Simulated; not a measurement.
# Cs2Cl6Au2, a composed functional: a self-consistent calculation at fixed positions

Program: an electronic-structure code (development build), plane waves with its own PAW datasets. The cell is strained, with displaced atoms. It was generated, and needn't be a real material.

## Input

Lengths are in Å, energies in eV and positions fractional. Keys for the starting density, mixing and convergence are left out.

```yaml
crystal:
  lattice:
    - [-3.589115, 3.584769, 4.997064]
    - [3.582219, -3.584044, 4.991599]
    - [3.569391, 3.564319, -4.996544]
  atoms:
    - { symbol: Cs, position: [0.794599, 0.215695, 0.505115] }
    - { symbol: Cs, position: [0.269186, 0.77847, 0.500873] }
    - { symbol: Cl, position: [0.27055, 0.225406, 0.521768] }
    - { symbol: Cl, position: [0.215739, 0.71604, 0.952048] }
    - { symbol: Cl, position: [0.711265, 0.718796, 0.46198] }
    - { symbol: Cl, position: [0.72303, 0.263601, 0.979567] }
    - { symbol: Au, position: [0.473987, 0.530121, 0.020636] }
    - { symbol: Cl, position: [0.185061, 0.229609, 0.998583] }
    - { symbol: Cl, position: [0.77337, 0.769488, 0.965111] }
    - { symbol: Au, position: [0.984788, 0.969043, 0.945581] }
kpoints:
  mp_grid: { grid: [3, 3, 4], shift: [0.0, 0.5, 0.5] }
magnetization:
  spin_polarized: false
scf:
  occupations: { method: fermi_dirac }
  lower_state_search: "off"
hamiltonian:
  pseudopotentials: { kind: paw }
  xc:
    exchange: { pbe: { weight: 1.0, kappa: 0.962, mu: 0.2435 } }
    correlation: lda
basis:
  ecutwfc: 420
```

## Result

- Free energy: -44724.0621 eV per cell, -4472.4062 eV per atom (its zero depends on the PAW datasets)
- Energy extrapolated to zero smearing: -44724.0448 eV per cell
- Valence electrons: 98
- k-points at the start of the run: 18
- Spin: not polarised

Electrons near each atom are the smooth valence density's integral over a sphere (radii in Å: Cs 1.40, Cl 1.28, Au 1.40). The spheres may overlap, only waves up to 11 Å⁻¹ are summed, and the values aren't ionic charges.

| Atom | Electrons |
|---|---|
| Cs 1 | 6.74 |
| Cs 2 | 6.74 |
| Cl 3 | 6.26 |
| Cl 4 | 6.41 |
| Cl 5 | 6.44 |
| Cl 6 | 6.23 |
| Au 7 | 17.93 |
| Cl 8 | 6.58 |
| Cl 9 | 6.47 |
| Au 10 | 18.33 |

Long-wave Fourier components of the smooth valence density, as the integral over the cell of the density times exp(-iG·r), in electrons:

| h k l | d, Å | Re | Im |
|---|---|---|---|
| 1 0 -1 | 5.819 | 2.98 | -8.32 |
| 1 0 0 | 5.814 | 2.41 | -0.95 |
| 0 1 -1 | 5.813 | -2.86 | -1.95 |
| 0 1 0 | 5.811 | 1.98 | 6.00 |
| 1 -1 0 | 5.070 | 30.1 | 5.03 |
| 0 0 1 | 5.042 | 29.4 | 6.49 |
| 1 1 -1 | 4.994 | 31.9 | 4.93 |
| 1 -1 -1 | 3.576 | 22.7 | 1.26 |
| 1 -1 1 | 3.575 | 25.5 | 4.00 |
| 2 0 -1 | 3.560 | 25.5 | -1.04 |
| 0 2 -1 | 3.556 | 25.0 | 1.90 |
| 1 1 -2 | 3.550 | 25.9 | -5.05 |
| 1 1 0 | 3.547 | 25.8 | 1.10 |
| 2 -1 -1 | 3.053 | 9.82 | -11.5 |

This state isn't known to be the ground state.
